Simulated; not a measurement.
# Co2Se4, B3LYP: a self-consistent calculation at fixed positions

Program: an electronic-structure code (development build), plane waves with its own PAW datasets. The cell is a known structure type with other elements put in, then strained and with its atoms displaced. It was generated, and needn't be a real material.

## Input

Lengths are in Å, energies in eV and positions fractional. Keys for the starting density, mixing and convergence are left out.

```yaml
crystal:
  lattice:
    - [4.974186, 0.0239, 0.040808]
    - [0.028702, 6.085804, 0.041793]
    - [0.030215, 0.025767, 3.66034]
  atoms:
    - { symbol: Co, position: [0.295403, 0.001497, 0.947491], spin: 3.0 }
    - { symbol: Co, position: [0.732117, 0.512708, 0.440965], spin: 3.0 }
    - { symbol: Se, position: [0.032145, 0.370785, 0.918109], spin: 0.0 }
    - { symbol: Se, position: [0.959657, 0.889416, 0.526154], spin: 0.0 }
    - { symbol: Se, position: [0.466642, 0.639267, 0.005661], spin: 0.0 }
    - { symbol: Se, position: [0.515027, 0.109839, 0.499593], spin: 0.0 }
kpoints:
  mp_grid: { grid: [4, 3, 5], shift: [0, 0, 0] }
magnetization:
  spin_polarized: true
scf:
  occupations: { method: gaussian, width: 0.023 }
hamiltonian:
  pseudopotentials: { kind: paw }
  xc: b3lyp
basis:
  ecutwfc: 420
```

## Result

- Free energy: -32180.3231 eV per cell, -5363.3872 eV per atom (its zero depends on the PAW datasets)
- Energy extrapolated to zero smearing: -32180.3230 eV per cell
- Valence electrons: 98
- k-points at the start of the run: 31
- Spin: collinear
- Total spin moment of the cell: about 2.0 μB

Electrons near each atom are the smooth valence density's integral over a sphere (radii in Å: Co 1.39, Se 1.40). The spheres may overlap, only waves up to 11 Å⁻¹ are summed, and the values aren't ionic charges. The spin moments are the program's own, from other spheres that don't overlap.

| Atom | Electrons | Spin moment, μB |
|---|---|---|
| Co 1 | 17.14 | 1.07 |
| Co 2 | 16.71 | 1.33 |
| Se 3 | 14.96 | -0.09 |
| Se 4 | 14.99 | -0.10 |
| Se 5 | 15.12 | -0.07 |
| Se 6 | 15.32 | -0.04 |

Long-wave Fourier components of the smooth valence density, as the integral over the cell of the density times exp(-iG·r), in electrons:

| h k l | d, Å | Re | Im |
|---|---|---|---|
| 0 1 0 | 6.085 | 3.04 | 1.77 |
| 1 0 0 | 4.973 | -6.24 | -0.35 |
| 1 1 0 | 3.869 | -5.58 | -23.4 |
| 1 -1 0 | 3.833 | -0.94 | -18.0 |
| 0 0 1 | 3.660 | -1.20 | 6.95 |
| 0 1 1 | 3.155 | -3.17 | 7.22 |
| 0 1 -1 | 3.117 | -10.1 | -6.21 |
| 0 2 0 | 3.043 | 26.8 | -2.04 |
| 1 0 1 | 2.971 | 6.08 | -24.2 |
| 1 0 -1 | 2.925 | -11.9 | -37.1 |
| 1 1 1 | 2.688 | -0.89 | -30.7 |
| 1 -1 1 | 2.652 | -9.36 | 22.8 |
| 1 -1 -1 | 2.642 | -2.10 | 29.0 |
| 1 1 -1 | 2.631 | -2.25 | -21.0 |

This state isn't known to be the ground state.
